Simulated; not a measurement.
# Sr4N2Br2, r2SCAN: a self-consistent calculation at fixed positions

Program: an electronic-structure code (development build), plane waves with its own PAW datasets. The cell is a known structure type with other elements put in, at an estimated volume, with no exact symmetry. It was generated, and needn't be a real material.

## Input

Lengths are in Å, energies in eV and positions fractional. Keys for the starting density, mixing and convergence are left out.

```yaml
crystal:
  lattice:
    - [6.06435311, 3.45225615, -0.05526049]
    - [-2.02729957, 3.46238646, 0.02886951]
    - [-0.0749436, -2.2898138, 7.34273836]
  atoms:
    - { symbol: Sr, position: [0.127275, 0.345875, 0.68289] }
    - { symbol: Sr, position: [0.609953, 0.861135, 0.697496] }
    - { symbol: Sr, position: [0.401078, 0.171278, 0.30145] }
    - { symbol: Sr, position: [0.906125, 0.657622, 0.286374] }
    - { symbol: "N", position: [0.240261, 0.759255, 0.510006] }
    - { symbol: "N", position: [0.750151, 0.276042, 0.518667] }
    - { symbol: Br, position: [0.996751, 0.034128, 0.997337] }
    - { symbol: Br, position: [0.498527, 0.527977, 0.0178] }
kpoints:
  mp_grid: { grid: [3, 5, 3], shift: [0.5, 0.0, 0.0] }
magnetization:
  spin_polarized: false
scf:
  occupations: { method: fermi_dirac }
  lower_state_search: "off"
hamiltonian:
  pseudopotentials: { kind: paw }
  xc: r2scan
basis:
  ecutwfc: 500
```

## Result

- Free energy: -20587.2119 eV per cell, -2573.4015 eV per atom (its zero depends on the PAW datasets)
- Energy extrapolated to zero smearing: -20587.2118 eV per cell
- Valence electrons: 64
- k-points at the start of the run: 23
- Spin: not polarised

Electrons near each atom are the smooth valence density's integral over a sphere (radii in Å: Sr 1.40, N 1.02, Br 1.40). The spheres may overlap, only waves up to 11 Å⁻¹ are summed, and the values aren't ionic charges.

| Atom | Electrons |
|---|---|
| Sr 1 | 8.09 |
| Sr 2 | 8.06 |
| Sr 3 | 8.05 |
| Sr 4 | 8.04 |
| N 5 | 4.65 |
| N 6 | 4.59 |
| Br 7 | 6.18 |
| Br 8 | 6.18 |

Long-wave Fourier components of the smooth valence density, as the integral over the cell of the density times exp(-iG·r), in electrons:

| h k l | d, Å | Re | Im |
|---|---|---|---|
| 0 0 1 | 7.347 | -8.79 | -0.18 |
| 1 0 0 | 6.874 | -0.13 | -0.78 |
| 1 0 -1 | 5.514 | -0.03 | 1.41 |
| 1 0 1 | 4.638 | 0.01 | 0.84 |
| 0 1 0 | 3.884 | -0.47 | -0.71 |
| 0 1 -1 | 3.856 | 0.05 | -0.69 |
| 0 0 2 | 3.673 | -1.97 | -4.09 |
| 1 0 -2 | 3.499 | 0.41 | -0.32 |
| 1 -1 0 | 3.464 | 0.90 | 0.34 |
| 2 0 0 | 3.437 | 3.82 | -0.88 |
| 1 1 -1 | 3.416 | -0.41 | -1.12 |
| 2 0 -1 | 3.341 | -5.64 | 5.60 |
| 1 -1 1 | 3.313 | -5.65 | 0.77 |
| 1 1 0 | 3.305 | -5.23 | 0.63 |

This state isn't known to be the ground state.
